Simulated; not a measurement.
# Ag4Gd2, PBE: a self-consistent calculation at fixed positions

Program: an electronic-structure code (development build), plane waves with its own PAW datasets. The cell matches entry 1509804 of the Crystallography Open Database, at 0.964 times its volume per atom.

## Input

Lengths are in Å, energies in eV and positions fractional. Keys for the starting density, mixing and convergence are left out.

```yaml
crystal:
  lattice:
    - [0.0, 0.0, 9.23698522]
    - [3.69696703, 0.0, 0.0]
    - [0.0, 3.69696703, 0.0]
  atoms:
    - { symbol: Ag, position: [0.327, 0.0, 0.0], spin: 0.0 }
    - { symbol: Ag, position: [0.827, 0.5, 0.5], spin: 0.0 }
    - { symbol: Ag, position: [0.173, 0.5, 0.5], spin: 0.0 }
    - { symbol: Ag, position: [0.673, 0.0, 0.0], spin: 0.0 }
    - { symbol: Gd, position: [0.0, 0.0, 0.0], spin: 7.0 }
    - { symbol: Gd, position: [0.5, 0.5, 0.5], spin: -7.0 }
kpoints:
  mp_grid: { grid: [2, 5, 5], shift: [0.5, 0.0, 0.0] }
magnetization:
  spin_polarized: true
scf:
  occupations: { method: fermi_dirac, width: 0.0725 }
hamiltonian:
  pseudopotentials: { kind: paw }
  xc: pbe
basis:
  ecutwfc: 420
```

## Result

- Free energy: -49028.4406 eV per cell, -8171.4068 eV per atom (its zero depends on the PAW datasets)
- Energy extrapolated to zero smearing: -49028.4139 eV per cell
- Valence electrons: 112
- k-points at the start of the run: 6
- Spin: collinear
- Total spin moment of the cell: about 0.0 μB

Electrons near each atom are the smooth valence density's integral over a sphere (radii in Å: Ag 1.40, Gd 1.40). The spheres may overlap, only waves up to 11 Å⁻¹ are summed, and the values aren't ionic charges. The spin moments are the program's own, from other spheres that don't overlap.

| Atom | Electrons | Spin moment, μB |
|---|---|---|
| Ag 1 | 18.13 | 0.00 |
| Ag 2 | 18.13 | 0.00 |
| Ag 3 | 18.13 | 0.00 |
| Ag 4 | 18.13 | 0.00 |
| Gd 5 | 15.73 | 6.97 |
| Gd 6 | 15.73 | -6.97 |

Long-wave Fourier components of the smooth valence density, as its integral over the cell times exp(-iG·r), in electrons:

| h k l | d, Å | Re | Im |
|---|---|---|---|
| 2 0 0 | 4.619 | -8.34 | 0.00 |
| 1 0 1 | 3.432 | -2.65 | 0.00 |
| 1 0 -1 | 3.432 | -2.65 | 0.00 |
| 1 1 0 | 3.432 | -2.65 | 0.00 |
| 1 -1 0 | 3.432 | -2.65 | 0.00 |
| 0 1 1 | 2.614 | 63.2 | 0.00 |
| 0 1 -1 | 2.614 | 63.2 | 0.00 |
| 3 0 1 | 2.366 | 56.8 | 0.00 |
| 3 0 -1 | 2.366 | 56.8 | 0.00 |
| 3 1 0 | 2.366 | 56.8 | 0.00 |
| 3 -1 0 | 2.366 | 56.8 | 0.00 |
| 4 0 0 | 2.309 | 1.63 | 0.00 |
| 2 1 1 | 2.275 | -6.36 | 0.00 |
| 2 1 -1 | 2.275 | -6.36 | 0.00 |

This state isn't known to be the ground state.
